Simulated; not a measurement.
# O6Sr2Co2, r2SCAN +U: a self-consistent calculation at fixed positions

Program: an electronic-structure code (development build), plane waves with its own PAW datasets. The cell is a known structure type with other elements put in, then strained and with its atoms displaced. It was generated, and needn't be a real material. It carries a charge of +1 e.

## Input

Lengths are in Å, energies in eV and positions fractional. Keys for the starting density, mixing and convergence are left out.

```yaml
crystal:
  lattice:
    - [2.775747, 4.669251, 0.069058]
    - [-2.763297, 4.662063, 0.063941]
    - [0.004413, 0.06621, 4.639216]
  atoms:
    - { symbol: O, position: [0.84013, 0.841058, 0.266588] }
    - { symbol: O, position: [0.1724, 0.658406, 0.750826] }
    - { symbol: O, position: [0.318928, 0.835921, 0.252505] }
    - { symbol: O, position: [0.167944, 0.166118, 0.750016] }
    - { symbol: O, position: [0.834016, 0.33281, 0.242224] }
    - { symbol: O, position: [0.665025, 0.162415, 0.752217] }
    - { symbol: Sr, position: [0.329644, 0.339354, 0.263784] }
    - { symbol: Sr, position: [0.671408, 0.685207, 0.739073] }
    - { symbol: Co, position: [0.012638, 0.980971, 0.984533] }
    - { symbol: Co, position: [0.992248, 0.013633, 0.488146] }
kpoints:
  mp_grid: { grid: [4, 4, 4], shift: [0.0, 0.5, 0.5] }
magnetization:
  spin_polarized: true
scf:
  occupations: { method: fermi_dirac, width: 0.0389 }
hamiltonian:
  pseudopotentials: { kind: paw }
  xc: r2scan
  hubbard:
    projectors: all-electron-ortho-atomic
    sites: [{ species: Co, l: d, u_eff: 4.54 }]
total_charge: 1
basis:
  ecutwfc: 500
```

## Result

- Free energy: -20791.6806 eV per cell, -2079.1681 eV per atom (its zero depends on the PAW datasets)
- Energy extrapolated to zero smearing: -20791.6692 eV per cell
- Valence electrons: 89
- k-points at the start of the run: 32
- Spin: collinear
- Total spin moment of the cell: about 1.0 μB

Electrons near each atom are the smooth valence density's integral over a sphere (radii in Å: O 0.95, Sr 1.40, Co 1.39). The spheres may overlap, only waves up to 11 Å⁻¹ are summed, and the values aren't ionic charges. The spin moments are the program's own, from other spheres that don't overlap.

| Atom | Electrons | Spin moment, μB |
|---|---|---|
| O 1 | 5.61 | -0.35 |
| O 2 | 5.56 | -0.44 |
| O 3 | 5.59 | -0.41 |
| O 4 | 5.57 | -0.41 |
| O 5 | 5.55 | -0.48 |
| O 6 | 5.55 | -0.47 |
| Sr 7 | 7.95 | 0.00 |
| Sr 8 | 7.95 | 0.00 |
| Co 9 | 17.60 | 1.75 |
| Co 10 | 17.73 | 1.69 |

Long-wave Fourier components of the smooth valence density, as the integral over the cell of the density times exp(-iG·r), in electrons:

| h k l | d, Å | Re | Im |
|---|---|---|---|
| 1 0 0 | 4.768 | 28.3 | -0.93 |
| 0 1 0 | 4.757 | 28.2 | 0.74 |
| 1 1 0 | 4.664 | 27.3 | 1.26 |
| 0 0 1 | 4.638 | -1.37 | 0.37 |
| 1 0 1 | 3.352 | -0.90 | -2.15 |
| 0 1 1 | 3.343 | -1.43 | 2.62 |
| 1 1 1 | 3.337 | 1.30 | -0.95 |
| 0 1 -1 | 3.300 | 1.19 | 1.33 |
| 1 0 -1 | 3.298 | 1.20 | -1.23 |
| 1 1 -1 | 3.243 | 0.28 | 1.66 |
| 1 -1 0 | 2.769 | 23.3 | -0.14 |
| 2 1 0 | 2.715 | 23.3 | -1.38 |
| 1 2 0 | 2.708 | 22.7 | -0.05 |
| 2 0 0 | 2.384 | 6.51 | -0.73 |

This state isn't known to be the ground state.
